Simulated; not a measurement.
# Bi2Hf, r2SCAN with spin-orbit coupling: a self-consistent calculation at fixed positions

Program: an electronic-structure code (development build), plane waves with its own PAW datasets. The cell is a known structure type with other elements put in, at an estimated volume. It was generated, and needn't be a real material.

## Input

Lengths are in Å, energies in eV and positions fractional. Keys for the starting density, mixing and convergence are left out.

```yaml
crystal:
  lattice:
    - [-2.368779, 2.368779, 2.970168]
    - [2.368779, -2.368779, 2.970168]
    - [2.368779, 2.368779, -2.970168]
  atoms:
    - { symbol: Bi, position: [0.75, 0.25, 0.5] }
    - { symbol: Bi, position: [0.25, 0.75, 0.5] }
    - { symbol: Hf, position: [0.0, 0.0, 0.0] }
kpoints:
  mp_grid: { grid: [5, 5, 5], shift: [0.0, 0.0, 0.0] }
magnetization:
  noncollinear: true
  spin_orbit: true
scf:
  occupations: { method: methfessel_paxton, width: 0.0254 }
hamiltonian:
  pseudopotentials: { kind: paw_fr }
  xc: r2scan
basis:
  ecutwfc: 500
```

## Result

- Free energy: -40459.2073 eV per cell, -13486.4024 eV per atom (its zero depends on the PAW datasets)
- Energy extrapolated to zero smearing: -40459.2073 eV per cell
- Valence electrons: 56
- k-points at the start of the run: 125 (the crystal's symmetry wasn't imposed)
- Spin: spinor wavefunctions, with every site's spin moment under 0.01 μB

Electrons near each atom are the smooth valence density's integral over a sphere (radii in Å: Bi 1.40, Hf 1.40). The spheres may overlap, only waves up to 11 Å⁻¹ are summed, and the values aren't ionic charges.

| Atom | Electrons |
|---|---|
| Bi 1 | 13.37 |
| Bi 2 | 13.37 |
| Hf 3 | 24.42 |

Long-wave Fourier components of the smooth valence density, as its integral over the cell times exp(-iG·r), in electrons:

| h k l | d, Å | Re | Im |
|---|---|---|---|
| 1 0 0 | 3.704 | 19.7 | 0.00 |
| 0 1 0 | 3.704 | 19.7 | 0.00 |
| 0 1 -1 | 3.704 | 19.7 | 0.00 |
| 1 0 -1 | 3.704 | 19.7 | 0.00 |
| 0 0 1 | 3.350 | 0.87 | 0.00 |
| 1 -1 0 | 3.350 | 0.87 | 0.00 |
| 1 1 -1 | 2.970 | 1.51 | 0.00 |
| 1 -1 1 | 2.369 | 26.1 | 0.00 |
| 1 -1 -1 | 2.369 | 26.1 | 0.00 |
| 1 1 0 | 2.222 | 24.2 | 0.00 |
| 0 2 -1 | 2.222 | 24.2 | 0.00 |
| 1 1 -2 | 2.222 | 24.2 | 0.00 |
| 2 0 -1 | 2.222 | 24.2 | 0.00 |
| 1 0 1 | 1.996 | 12.0 | 0.00 |

This state isn't known to be the ground state.
